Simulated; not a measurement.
# Ge2Fe4O8, a composed functional: a self-consistent calculation at fixed positions

Program: an electronic-structure code (development build), plane waves with its own PAW datasets. The cell matches entry 9009520 of the Crystallography Open Database, at 1.028 times its volume per atom.

## Input

Lengths are in Å, energies in eV and positions fractional. Keys for the starting density, mixing and convergence are left out.

```yaml
crystal:
  lattice:
    - [0.0, 4.24553996, 4.24553996]
    - [4.24553996, 0.0, 4.24553996]
    - [4.24553996, 4.24553996, 0.0]
  atoms:
    - { symbol: Ge, position: [0.125, 0.125, 0.125] }
    - { symbol: Ge, position: [0.875, 0.875, 0.875] }
    - { symbol: Fe, position: [0.5, 0.5, 0.5] }
    - { symbol: Fe, position: [0.0, 0.5, 0.5] }
    - { symbol: Fe, position: [0.5, 0.5, 0.0] }
    - { symbol: Fe, position: [0.5, 0.0, 0.5] }
    - { symbol: O, position: [0.2466, 0.2466, 0.2466] }
    - { symbol: O, position: [0.2398, 0.7534, 0.7534] }
    - { symbol: O, position: [0.2466, 0.2466, 0.7602] }
    - { symbol: O, position: [0.7534, 0.2398, 0.7534] }
    - { symbol: O, position: [0.7602, 0.2466, 0.2466] }
    - { symbol: O, position: [0.7534, 0.7534, 0.7534] }
    - { symbol: O, position: [0.2466, 0.7602, 0.2466] }
    - { symbol: O, position: [0.7534, 0.7534, 0.2398] }
kpoints:
  mp_grid: { grid: [4, 4, 4], shift: [0.0, 0.0, 0.0] }
magnetization:
  spin_polarized: false
scf:
  occupations: { method: tetrahedron }
  lower_state_search: "off"
hamiltonian:
  pseudopotentials: { kind: paw }
  xc: { exchange: pbe, correlation: pbe }
basis:
  ecutwfc: 420
```

## Result

- Free energy: -31042.9762 eV per cell, -2217.3554 eV per atom (its zero depends on the PAW datasets)
- Valence electrons: 140
- k-points at the start of the run: 8
- Spin: not polarised

Electrons near each atom are the smooth valence density's integral over a sphere (radii in Å: Ge 1.40, Fe 1.40, O 0.95). The spheres may overlap, only waves up to 11 Å⁻¹ are summed, and the values aren't ionic charges.

| Atom | Electrons |
|---|---|
| Ge 1 | 14.63 |
| Ge 2 | 14.63 |
| Fe 3 | 15.51 |
| Fe 4 | 15.51 |
| Fe 5 | 15.51 |
| Fe 6 | 15.51 |
| O 7 | 5.67 |
| O 8 | 5.67 |
| O 9 | 5.67 |
| O 10 | 5.67 |
| O 11 | 5.67 |
| O 12 | 5.67 |
| O 13 | 5.67 |
| O 14 | 5.67 |

Long-wave Fourier components of the smooth valence density, as its integral over the cell times exp(-iG·r), in electrons:

| h k l | d, Å | Re | Im |
|---|---|---|---|
| 0 0 1 | 4.902 | -9.80 | 0.00 |
| 0 1 0 | 4.902 | -9.80 | 0.00 |
| 1 0 0 | 4.902 | -9.80 | 0.00 |
| 1 1 1 | 4.902 | 9.80 | 0.00 |
| 0 1 -1 | 3.002 | 19.0 | 0.00 |
| 1 0 -1 | 3.002 | 19.0 | 0.00 |
| 1 1 2 | 3.002 | -19.0 | 0.00 |
| 1 2 1 | 3.002 | -19.0 | 0.00 |
| 1 -1 0 | 3.002 | 19.0 | 0.00 |
| 2 1 1 | 3.002 | -19.0 | 0.00 |
| 0 1 2 | 2.560 | -33.3 | 0.00 |
| 0 2 1 | 2.560 | -33.3 | 0.00 |
| 1 0 2 | 2.560 | -33.3 | 0.00 |
| 1 1 -1 | 2.560 | 33.3 | 0.00 |

This state isn't known to be the ground state.
